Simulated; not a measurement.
# YO3Co, a composed functional: a self-consistent calculation at fixed positions

Program: an electronic-structure code (development build), plane waves with its own PAW datasets. The cell is a known structure type with other elements put in, then strained and with its atoms displaced. It was generated, and needn't be a real material.

## Input

Lengths are in Å, energies in eV and positions fractional. Keys for the starting density, mixing and convergence are left out.

```yaml
crystal:
  lattice:
    - [3.689105, 0.048049, 0.030191]
    - [0.048049, 3.68321, -0.072875]
    - [0.030191, -0.072875, 3.677853]
  atoms:
    - { symbol: "Y", position: [0.978361, 0.995106, 0.988664] }
    - { symbol: O, position: [0.480731, 0.521215, 0.9847] }
    - { symbol: O, position: [0.015969, 0.467423, 0.477398] }
    - { symbol: O, position: [0.516892, 0.016649, 0.529229] }
    - { symbol: Co, position: [0.487082, 0.49069, 0.495249], spin: 3.0 }
kpoints:
  mp_grid: { grid: [5, 5, 5], shift: [0, 0, 0] }
magnetization:
  spin_polarized: true
scf:
  occupations: { method: fermi_dirac }
hamiltonian:
  pseudopotentials: { kind: paw }
  xc:
    exchange: pbe
    correlation: pbe
    exx: [{ coeff: 0.28, omega: 0.668 }, { coeff: 0.055 }]
basis:
  ecutwfc: 420
```

## Result

- Free energy: -10680.2403 eV per cell, -2136.0481 eV per atom (its zero depends on the PAW datasets)
- Energy extrapolated to zero smearing: -10680.2403 eV per cell
- Valence electrons: 46
- k-points at the start of the run: 63
- Spin: collinear, with every site's spin moment under 0.01 μB

Electrons near each atom are the smooth valence density's integral over a sphere (radii in Å: Y 1.40, O 0.95, Co 1.39). The spheres may overlap, only waves up to 11 Å⁻¹ are summed, and the values aren't ionic charges.

| Atom | Electrons |
|---|---|
| Y 1 | 8.74 |
| O 2 | 5.82 |
| O 3 | 5.84 |
| O 4 | 5.84 |
| Co 5 | 18.78 |

Long-wave Fourier components of the smooth valence density, as the integral over the cell of the density times exp(-iG·r), in electrons:

| h k l | d, Å | Re | Im |
|---|---|---|---|
| 1 0 0 | 3.688 | -12.2 | -0.80 |
| 0 1 0 | 3.680 | -12.1 | -1.47 |
| 0 0 1 | 3.675 | -12.1 | 0.75 |
| 0 1 -1 | 2.654 | 12.0 | 1.03 |
| 1 1 0 | 2.640 | 11.8 | 2.75 |
| 1 0 1 | 2.626 | 11.6 | -0.06 |
| 1 0 -1 | 2.581 | 11.8 | 2.07 |
| 1 -1 0 | 2.571 | 11.7 | 3.00 |
| 0 1 1 | 2.550 | 11.4 | 4.14 |
| 1 1 -1 | 2.161 | 3.28 | -1.42 |
| 1 -1 1 | 2.147 | 2.83 | 0.02 |
| 1 1 1 | 2.128 | 2.76 | -1.16 |
| 1 -1 -1 | 2.068 | 2.35 | -0.13 |
| 2 0 0 | 1.844 | 18.9 | 1.59 |

This state isn't known to be the ground state. A hybrid can settle in a wrong state on a partly filled d or f shell, so these values are doubtful.
